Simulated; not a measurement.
# O7Mg2P2, r2SCAN: a self-consistent calculation at fixed positions

Program: an electronic-structure code (development build), plane waves with its own PAW datasets. The cell matches entry 1530318 of the Crystallography Open Database, at 1.009 times its volume per atom.

## Input

Lengths are in Å, energies in eV and positions fractional. Keys for the starting density, mixing and convergence are left out.

```yaml
crystal:
  lattice:
    - [3.25461, 4.152261, 0.0]
    - [3.25461, -4.152261, 0.0]
    - [1.100429, 0.0, -4.387465]
  atoms:
    - { symbol: O, position: [0.0, 0.0, 0.0] }
    - { symbol: O, position: [0.388, 0.078, 0.29] }
    - { symbol: O, position: [0.922, 0.612, 0.71] }
    - { symbol: O, position: [0.612, 0.922, 0.71] }
    - { symbol: O, position: [0.078, 0.388, 0.29] }
    - { symbol: Mg, position: [0.306, 0.694, 0.5] }
    - { symbol: Mg, position: [0.694, 0.306, 0.5] }
    - { symbol: P, position: [0.217, 0.217, 0.105] }
    - { symbol: P, position: [0.783, 0.783, 0.895] }
    - { symbol: O, position: [0.405, 0.405, 0.778] }
    - { symbol: O, position: [0.595, 0.595, 0.222] }
kpoints:
  mp_grid: { grid: [4, 4, 4], shift: [0.5, 0.5, 0.0] }
magnetization:
  spin_polarized: false
scf:
  occupations: { method: gaussian, width: 0.2912 }
  lower_state_search: "off"
hamiltonian:
  pseudopotentials: { kind: paw }
  xc: r2scan
total_charge: -1
basis:
  ecutwfc: 500
```

## Result

- Free energy: -9350.5408 eV per cell, -850.0492 eV per atom (its zero depends on the PAW datasets)
- Energy extrapolated to zero smearing: -9350.5012 eV per cell
- Valence electrons: 73
- k-points at the start of the run: 22
- Spin: not polarised

Electrons near each atom are the smooth valence density's integral over a sphere (radii in Å: O 0.95, Mg 1.40, P 1.39). The spheres may overlap, only waves up to 11 Å⁻¹ are summed, and the values aren't ionic charges.

| Atom | Electrons |
|---|---|
| O 1 | 6.09 |
| O 2 | 5.97 |
| O 3 | 5.97 |
| O 4 | 5.97 |
| O 5 | 5.97 |
| Mg 6 | 9.67 |
| Mg 7 | 9.67 |
| P 8 | 8.80 |
| P 9 | 8.80 |
| O 10 | 5.90 |
| O 11 | 5.90 |

Long-wave Fourier components of the smooth valence density, as its integral over the cell times exp(-iG·r), in electrons:

| h k l | d, Å | Re | Im |
|---|---|---|---|
| 0 1 0 | 5.026 | -6.89 | 0.00 |
| 1 0 0 | 5.026 | -6.89 | 0.00 |
| 0 0 1 | 4.388 | -10.1 | 0.00 |
| 1 -1 0 | 4.152 | 1.00 | 0.00 |
| 0 1 1 | 3.677 | 1.26 | 0.00 |
| 1 0 1 | 3.677 | 1.26 | 0.00 |
| 1 1 0 | 3.157 | 1.13 | 0.00 |
| 0 1 -1 | 3.027 | 14.9 | 0.00 |
| 1 0 -1 | 3.027 | 14.9 | 0.00 |
| 1 -1 1 | 3.016 | 20.8 | 0.00 |
| 1 -1 -1 | 3.016 | 20.8 | 0.00 |
| 1 1 1 | 2.921 | -19.4 | 0.00 |
| 1 -2 0 | 2.535 | 7.57 | 0.00 |
| 2 -1 0 | 2.535 | 7.57 | 0.00 |

This state isn't known to be the ground state.
